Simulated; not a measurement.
# Li6AsP, a composed functional: a self-consistent calculation at fixed positions

Program: an electronic-structure code (development build), plane waves with its own PAW datasets. The cell is a crystal's, with a point defect. It was generated, and needn't be a real material.

## Input

Lengths are in Å, energies in eV and positions fractional. Keys for the starting density, mixing and convergence are left out.

```yaml
crystal:
  lattice:
    - [4.37065, -0.057244, -0.003224]
    - [-2.2349, 3.629811, -0.045745]
    - [-0.005761, -0.097719, 7.575397]
  atoms:
    - { symbol: Li, position: [0.995261, 0.014578, 0.254597] }
    - { symbol: Li, position: [0.039714, 0.006274, 0.798668] }
    - { symbol: Li, position: [0.279799, 0.642586, 0.617911] }
    - { symbol: Li, position: [0.630383, 0.264451, 0.078997] }
    - { symbol: Li, position: [0.316483, 0.626798, 0.981619] }
    - { symbol: Li, position: [0.675713, 0.339705, 0.442533] }
    - { symbol: As, position: [0.275818, 0.647386, 0.251702] }
    - { symbol: P, position: [0.619417, 0.362624, 0.781729] }
kpoints:
  mp_grid: { grid: [5, 5, 3], shift: [0.0, 0.0, 0.0] }
magnetization:
  spin_polarized: false
scf:
  occupations: { method: gaussian, width: 0.1054 }
  lower_state_search: "off"
hamiltonian:
  pseudopotentials: { kind: paw }
  xc: { exchange: { b88: 0.45, pbe: 0.55 }, correlation: lda }
basis:
  ecutwfc: 420
```

## Result

- Free energy: -6919.9688 eV per cell, -864.9961 eV per atom (its zero depends on the PAW datasets)
- Energy extrapolated to zero smearing: -6919.9688 eV per cell
- Valence electrons: 38
- k-points at the start of the run: 38
- Spin: not polarised

Electrons near each atom are the smooth valence density's integral over a sphere (radii in Å: Li 1.40, As 1.40, P 1.39). The spheres may overlap, only waves up to 11 Å⁻¹ are summed, and the values aren't ionic charges.

| Atom | Electrons |
|---|---|
| Li 1 | 3.02 |
| Li 2 | 3.10 |
| Li 3 | 2.66 |
| Li 4 | 2.97 |
| Li 5 | 3.21 |
| Li 6 | 2.68 |
| As 7 | 14.37 |
| P 8 | 4.64 |

Long-wave Fourier components of the smooth valence density, as its integral over the cell times exp(-iG·r), in electrons:

| h k l | d, Å | Re | Im |
|---|---|---|---|
| 0 0 1 | 7.573 | 2.03 | -9.96 |
| 0 0 2 | 3.787 | -13.4 | 0.71 |
| 1 -1 0 | 3.781 | -8.74 | 5.52 |
| 1 0 0 | 3.691 | -3.46 | -10.6 |
| 0 1 0 | 3.599 | -8.57 | 6.11 |
| 1 -1 1 | 3.399 | 9.11 | 7.79 |
| 1 -1 -1 | 3.366 | -7.85 | -7.14 |
| 1 0 -1 | 3.338 | 8.32 | -0.95 |
| 1 0 1 | 3.299 | -9.63 | 0.06 |
| 0 1 -1 | 3.284 | -6.90 | -4.80 |
| 0 1 1 | 3.219 | 8.04 | 4.06 |
| 1 -1 2 | 2.692 | 2.74 | -3.21 |
| 1 0 -2 | 2.663 | -1.50 | 7.46 |
| 1 -1 -2 | 2.660 | -0.22 | -7.86 |

This state isn't known to be the ground state.
